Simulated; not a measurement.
# Te2Ti4Cl4O6, PBE +U: a self-consistent calculation at fixed positions

Program: an electronic-structure code (development build), plane waves with its own PAW datasets. The cell is a known structure type with other elements put in, at an estimated volume. It was generated, and needn't be a real material.

## Input

Lengths are in Å, energies in eV and positions fractional. Keys for the starting density, mixing and convergence are left out.

```yaml
crystal:
  lattice:
    - [6.23255641, 0.0, 0.0]
    - [0.81146226, 6.29956465, 0.0]
    - [2.83208999, 2.55717857, 6.75669659]
  atoms:
    - { symbol: Te, position: [0.22714, 0.23982, 0.75794] }
    - { symbol: Te, position: [0.77286, 0.76018, 0.24206] }
    - { symbol: Ti, position: [0.71739, 0.55894, 0.73304], spin: 1.0 }
    - { symbol: Ti, position: [0.28261, 0.44106, 0.26696], spin: 1.0 }
    - { symbol: Ti, position: [0.27495, 0.82169, 0.53835], spin: 1.0 }
    - { symbol: Ti, position: [0.72505, 0.17831, 0.46165], spin: 1.0 }
    - { symbol: Cl, position: [0.14839, 0.07679, 0.24609] }
    - { symbol: Cl, position: [0.85161, 0.92321, 0.75391] }
    - { symbol: Cl, position: [0.69513, 0.30414, 0.08531] }
    - { symbol: Cl, position: [0.30487, 0.69586, 0.91469] }
    - { symbol: O, position: [0.5112, 0.3359, 0.7027] }
    - { symbol: O, position: [0.4888, 0.6641, 0.2973] }
    - { symbol: O, position: [0.3342, 0.1641, 0.5339] }
    - { symbol: O, position: [0.6658, 0.8359, 0.4661] }
    - { symbol: O, position: [0.0931, 0.5028, 0.6465] }
    - { symbol: O, position: [0.9069, 0.4972, 0.3535] }
kpoints:
  mp_grid: { grid: [3, 3, 3], shift: [0.0, 0.0, 0.5] }
magnetization:
  spin_polarized: true
scf:
  occupations: { method: fermi_dirac }
  lower_state_search: full
hamiltonian:
  pseudopotentials: { kind: paw }
  xc: pbe
  hubbard:
    projectors: all-electron-ortho-atomic
    sites: [{ species: Ti, l: d, u_eff: 4.38 }]
basis:
  ecutwfc: 420
```

## Result

- Free energy: -31681.4920 eV per cell, -1980.0932 eV per atom (its zero depends on the PAW datasets)
- Energy extrapolated to zero smearing: -31681.4920 eV per cell
- Valence electrons: 144
- k-points at the start of the run: 14 (the crystal's symmetry wasn't imposed)
- Spin: collinear
- Total spin moment of the cell: about 0.0 μB

Electrons near each atom are the smooth valence density's integral over a sphere (radii in Å: Te 1.40, Ti 1.40, Cl 1.28, O 0.95). The spheres may overlap, only waves up to 11 Å⁻¹ are summed, and the values aren't ionic charges. The spin moments are the program's own, from other spheres that don't overlap.

| Atom | Electrons | Spin moment, μB |
|---|---|---|
| Te 1 | 15.17 | 0.00 |
| Te 2 | 15.17 | 0.00 |
| Ti 3 | 10.73 | -1.38 |
| Ti 4 | 10.73 | -1.38 |
| Ti 5 | 10.75 | 1.40 |
| Ti 6 | 10.75 | 1.40 |
| Cl 7 | 6.30 | 0.00 |
| Cl 8 | 6.30 | 0.00 |
| Cl 9 | 6.29 | 0.00 |
| Cl 10 | 6.29 | 0.00 |
| O 11 | 5.84 | 0.00 |
| O 12 | 5.84 | 0.00 |
| O 13 | 5.84 | 0.00 |
| O 14 | 5.84 | 0.00 |
| O 15 | 5.83 | 0.00 |
| O 16 | 5.83 | 0.00 |

Long-wave Fourier components of the smooth valence density, as its integral over the cell times exp(-iG·r), in electrons:

| h k l | d, Å | Re | Im |
|---|---|---|---|
| 0 0 1 | 6.757 | -31.9 | 0.00 |
| 0 1 0 | 5.892 | -13.0 | 0.00 |
| 1 0 0 | 5.802 | -7.99 | 0.00 |
| 0 1 1 | 5.511 | 8.10 | 0.00 |
| 1 0 1 | 5.422 | 17.0 | 0.00 |
| 1 1 1 | 4.682 | 9.60 | 0.00 |
| 1 -1 0 | 4.155 | 17.8 | 0.00 |
| 1 1 0 | 4.114 | -12.4 | 0.00 |
| 0 1 -1 | 3.821 | -18.6 | 0.00 |
| 1 0 -1 | 3.801 | -8.14 | 0.00 |
| 1 1 2 | 3.628 | 28.9 | 0.00 |
| 1 -1 -1 | 3.543 | -3.79 | 0.00 |
| 1 -1 1 | 3.535 | 21.4 | 0.00 |
| 0 1 2 | 3.517 | 17.2 | 0.00 |

This state isn't known to be the ground state.
